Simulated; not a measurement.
# B4Ir2, LDA with spin-orbit coupling: a self-consistent calculation at fixed positions

Program: an electronic-structure code (development build), plane waves with its own PAW datasets. The cell is a known structure type with other elements put in, at an estimated volume. It was generated, and needn't be a real material.

## Input

Lengths are in Å, energies in eV and positions fractional. Keys for the starting density, mixing and convergence are left out.

```yaml
crystal:
  lattice:
    - [0.0, 2.67363939, 0.0]
    - [2.66003322, 0.0, 0.0]
    - [2.66003221, 2.67363838, -6.52847655]
  atoms:
    - { symbol: B, position: [0.339, 0.339, 0.161] }
    - { symbol: B, position: [0.339, 0.339, 0.661] }
    - { symbol: B, position: [0.661, 0.661, 0.339] }
    - { symbol: B, position: [0.661, 0.661, 0.839] }
    - { symbol: Ir, position: [0.0, 0.0, 0.0], spin: 1, spin_axis: [0.35281, 0.35461, -0.8659] }
    - { symbol: Ir, position: [0.0, 0.0, 0.5], spin: 1, spin_axis: [0.35281, 0.35461, -0.8659] }
kpoints:
  mp_grid: { grid: [7, 7, 3], shift: [0.0, 0.0, 0.5] }
magnetization:
  noncollinear: true
  spin_orbit: true
scf:
  occupations: { method: fermi_dirac, width: 0.0622 }
hamiltonian:
  pseudopotentials: { kind: paw_fr }
  xc: lda
basis:
  ecutwfc: 420
```

## Result

- Free energy: -23983.8255 eV per cell, -3997.3042 eV per atom (its zero depends on the PAW datasets)
- Energy extrapolated to zero smearing: -23983.8123 eV per cell
- Valence electrons: 46
- k-points at the start of the run: 74
- Spin: spinor wavefunctions, with every site's spin moment under 0.01 μB

Electrons near each atom are the smooth valence density's integral over a sphere (radii in Å: B 1.15, Ir 1.40). The spheres may overlap, only waves up to 11 Å⁻¹ are summed, and the values aren't ionic charges.

| Atom | Electrons |
|---|---|
| B 1 | 3.41 |
| B 2 | 3.41 |
| B 3 | 3.41 |
| B 4 | 3.41 |
| Ir 5 | 17.27 |
| Ir 6 | 17.27 |

Long-wave Fourier components of the smooth valence density, as its integral over the cell times exp(-iG·r), in electrons:

| h k l | d, Å | Re | Im |
|---|---|---|---|
| 0 0 2 | 3.264 | 18.6 | 0.00 |
| 1 0 0 | 2.474 | 14.0 | 0.00 |
| 1 0 2 | 2.474 | 14.0 | 0.00 |
| 0 1 0 | 2.463 | 13.9 | 0.00 |
| 0 1 2 | 2.463 | 13.9 | 0.00 |
| 1 -1 0 | 1.886 | 11.6 | 0.00 |
| 1 1 2 | 1.886 | 11.7 | 0.00 |
| 1 0 -2 | 1.688 | 8.60 | 0.00 |
| 1 0 4 | 1.688 | 8.60 | 0.00 |
| 0 1 -2 | 1.684 | 8.55 | 0.00 |
| 0 1 4 | 1.684 | 8.56 | 0.00 |
| 1 1 0 | 1.633 | 6.94 | 0.00 |
| 1 -1 2 | 1.633 | 6.94 | 0.00 |
| 1 -1 -2 | 1.633 | 6.94 | 0.00 |

This state isn't known to be the ground state.
